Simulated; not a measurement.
# Pd2ScTl, a composed functional: a self-consistent calculation at fixed positions

Program: an electronic-structure code (development build), plane waves with its own PAW datasets. The cell is a known structure type with other elements put in, then strained and with its atoms displaced. It was generated, and needn't be a real material.

## Input

Lengths are in Å, energies in eV and positions fractional. Keys for the starting density, mixing and convergence are left out.

```yaml
crystal:
  lattice:
    - [-0.002826, 3.312812, 3.31426]
    - [3.291915, -0.002888, 3.314322]
    - [3.283365, 3.304324, 0.005662]
  atoms:
    - { symbol: Pd, position: [0.287398, 0.254851, 0.310103] }
    - { symbol: Pd, position: [0.712015, 0.785477, 0.770982] }
    - { symbol: Sc, position: [0.60263, 0.47061, 0.393163] }
    - { symbol: Tl, position: [0.979353, 0.908895, 0.059742] }
kpoints:
  mp_grid: { grid: [5, 5, 5], shift: [0.0, 0.0, 0.5] }
magnetization:
  spin_polarized: false
scf:
  occupations: { method: fermi_dirac }
  lower_state_search: "off"
hamiltonian:
  pseudopotentials: { kind: paw }
  xc: { exchange: { rpbe: 0.18, rpw86: 0.82 }, correlation: lda }
basis:
  ecutwfc: 420
```

## Result

- Free energy: -27911.0190 eV per cell, -6977.7547 eV per atom (its zero depends on the PAW datasets)
- Energy extrapolated to zero smearing: -27910.9815 eV per cell
- Valence electrons: 60
- k-points at the start of the run: 63
- Spin: not polarised

Electrons near each atom are the smooth valence density's integral over a sphere (radii in Å: Pd 1.40, Sc 1.40, Tl 1.40). The spheres may overlap, only waves up to 11 Å⁻¹ are summed, and the values aren't ionic charges.

| Atom | Electrons |
|---|---|
| Pd 1 | 17.54 |
| Pd 2 | 17.51 |
| Sc 3 | 9.92 |
| Tl 4 | 11.65 |

Long-wave Fourier components of the smooth valence density, as its integral over the cell times exp(-iG·r), in electrons:

| h k l | d, Å | Re | Im |
|---|---|---|---|
| 0 1 0 | 3.819 | 2.40 | 2.93 |
| 1 0 0 | 3.819 | -3.94 | 5.67 |
| 1 1 1 | 3.814 | 7.38 | -1.49 |
| 0 0 1 | 3.806 | -1.13 | -7.02 |
| 1 1 0 | 3.312 | -12.8 | 5.00 |
| 1 0 1 | 3.310 | -8.54 | 4.26 |
| 0 1 1 | 3.289 | -11.3 | 16.1 |
| 2 1 1 | 2.343 | 24.0 | -5.86 |
| 0 1 -1 | 2.339 | 25.1 | 3.99 |
| 1 -1 0 | 2.337 | 25.1 | -3.62 |
| 1 2 1 | 2.336 | 23.4 | -2.98 |
| 1 0 -1 | 2.332 | 23.1 | 2.15 |
| 1 1 2 | 2.329 | 21.7 | -6.44 |
| 2 0 1 | 1.997 | 8.46 | -0.15 |

This state isn't known to be the ground state.
